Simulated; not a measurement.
# CaAl2Ge2, r2SCAN: a self-consistent calculation at fixed positions

Program: an electronic-structure code (development build), plane waves with its own PAW datasets. The cell is strained, with displaced atoms. It was generated, and needn't be a real material.

## Input

Lengths are in Å, energies in eV and positions fractional. Keys for the starting density, mixing and convergence are left out.

```yaml
crystal:
  lattice:
    - [4.118469, -0.0142, 0.017577]
    - [-2.071532, 3.576919, 0.002956]
    - [0.030208, 0.023307, 7.071402]
  atoms:
    - { symbol: Ca, position: [0.981789, 0.973922, 0.990958] }
    - { symbol: Al, position: [0.344162, 0.678379, 0.626437] }
    - { symbol: Al, position: [0.68791, 0.340955, 0.367919] }
    - { symbol: Ge, position: [0.340739, 0.658457, 0.247992] }
    - { symbol: Ge, position: [0.65361, 0.335899, 0.73524] }
kpoints:
  mp_grid: { grid: [5, 5, 3], shift: [0.0, 0.0, 0.0] }
magnetization:
  spin_polarized: false
scf:
  occupations: { method: fermi_dirac }
  lower_state_search: "off"
hamiltonian:
  pseudopotentials: { kind: paw }
  xc: r2scan
basis:
  ecutwfc: 500
```

## Result

- Free energy: -11510.5499 eV per cell, -2302.1100 eV per atom (its zero depends on the PAW datasets)
- Energy extrapolated to zero smearing: -11510.5399 eV per cell
- Valence electrons: 44
- k-points at the start of the run: 38
- Spin: not polarised

Electrons near each atom are the smooth valence density's integral over a sphere (radii in Å: Ca 1.40, Al 1.40, Ge 1.40). The spheres may overlap, only waves up to 11 Å⁻¹ are summed, and the values aren't ionic charges.

| Atom | Electrons |
|---|---|
| Ca 1 | 8.47 |
| Al 2 | 2.18 |
| Al 3 | 2.17 |
| Ge 4 | 13.25 |
| Ge 5 | 13.30 |

Long-wave Fourier components of the smooth valence density, as its integral over the cell times exp(-iG·r), in electrons:

| h k l | d, Å | Re | Im |
|---|---|---|---|
| 0 0 1 | 7.071 | 4.60 | 0.37 |
| 1 -1 0 | 3.578 | -3.45 | -0.29 |
| 0 1 0 | 3.570 | -5.92 | 0.89 |
| 1 0 0 | 3.557 | -6.39 | 0.60 |
| 0 0 2 | 3.535 | -15.0 | -1.51 |
| 1 -1 1 | 3.198 | 24.3 | 1.04 |
| 0 1 1 | 3.195 | 22.9 | 2.54 |
| 1 0 1 | 3.191 | -9.36 | -0.24 |
| 1 -1 -1 | 3.187 | -11.0 | 0.26 |
| 0 1 -1 | 3.178 | -9.68 | 1.14 |
| 1 0 -1 | 3.164 | 22.6 | -0.21 |
| 1 0 2 | 2.521 | 15.1 | 2.43 |
| 0 1 2 | 2.520 | 12.8 | 2.27 |
| 1 -1 2 | 2.520 | 10.8 | 0.93 |

This state isn't known to be the ground state.
